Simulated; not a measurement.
# Sr4Au2N6, LDA: a self-consistent calculation at fixed positions

Program: an electronic-structure code (development build), plane waves with its own PAW datasets. The cell is a slab in vacuum. It was generated, and needn't be a real material.

## Input

Lengths are in Å, energies in eV and positions fractional. Keys for the starting density, mixing and convergence are left out.

```yaml
crystal:
  lattice:
    - [5.871432, 0.0, 0.0]
    - [2.616806, 5.464174, 0.0]
    - [0.0, 0.0, 17.272031]
  atoms:
    - { symbol: Sr, position: [0.644503, 0.228082, 0.329571] }
    - { symbol: Sr, position: [0.729577, 0.020597, 0.103261] }
    - { symbol: Sr, position: [0.350983, 0.838916, 0.271488] }
    - { symbol: Sr, position: [0.054176, 0.381859, 0.144096] }
    - { symbol: Au, position: [0.426556, 0.6306, 0.093657] }
    - { symbol: Au, position: [0.959064, 0.603699, 0.33317] }
    - { symbol: "N", position: [0.223166, 0.929703, 0.114135] }
    - { symbol: "N", position: [0.17355, 0.336855, 0.309934] }
    - { symbol: "N", position: [0.326835, 0.425651, 0.026988] }
    - { symbol: "N", position: [0.725206, 0.625703, 0.043601] }
    - { symbol: "N", position: [0.595858, 0.422768, 0.18495] }
    - { symbol: "N", position: [0.853443, 0.763638, 0.249647] }
kpoints:
  mp_grid: { grid: [4, 4, 1], shift: [0.5, 0.0, 0.0] }
magnetization:
  spin_polarized: false
scf:
  occupations: { method: fermi_dirac, width: 0.0224 }
  lower_state_search: "off"
hamiltonian:
  pseudopotentials: { kind: paw }
  xc: lda
basis:
  ecutwfc: 420
```

## Result

- Free energy: -41738.8344 eV per cell, -3478.2362 eV per atom (its zero depends on the PAW datasets)
- Energy extrapolated to zero smearing: -41738.8298 eV per cell
- Valence electrons: 108
- k-points at the start of the run: 8
- Spin: not polarised

Electrons near each atom are the smooth valence density's integral over a sphere (radii in Å: Sr 1.40, Au 1.40, N 1.02). The spheres may overlap, only waves up to 11 Å⁻¹ are summed, and the values aren't ionic charges.

| Atom | Electrons |
|---|---|
| Sr 1 | 8.03 |
| Sr 2 | 8.04 |
| Sr 3 | 8.04 |
| Sr 4 | 8.14 |
| Au 5 | 18.86 |
| Au 6 | 19.25 |
| N 7 | 5.00 |
| N 8 | 5.29 |
| N 9 | 4.51 |
| N 10 | 4.60 |
| N 11 | 4.67 |
| N 12 | 5.03 |

Long-wave Fourier components of the smooth valence density, as its integral over the cell times exp(-iG·r), in electrons:

| h k l | d, Å | Re | Im |
|---|---|---|---|
| 0 0 1 | 17.272 | 27.7 | -77.5 |
| 0 0 2 | 8.636 | -17.5 | -17.5 |
| 0 0 3 | 5.757 | 18.3 | -19.6 |
| 0 1 0 | 5.464 | -26.2 | 16.1 |
| 1 0 0 | 5.295 | -2.44 | -0.15 |
| 0 1 1 | 5.210 | 4.85 | 23.0 |
| 0 1 -1 | 5.210 | -16.7 | -9.81 |
| 1 0 1 | 5.063 | -16.4 | -9.37 |
| 1 0 -1 | 5.063 | -18.7 | -2.64 |
| 1 1 0 | 5.044 | -2.50 | 3.25 |
| 1 1 1 | 4.842 | 17.6 | -2.21 |
| 1 1 -1 | 4.842 | 12.9 | -12.3 |
| 0 1 2 | 4.617 | 3.97 | -1.11 |
| 0 1 -2 | 4.617 | -5.45 | 0.16 |

This state isn't known to be the ground state.
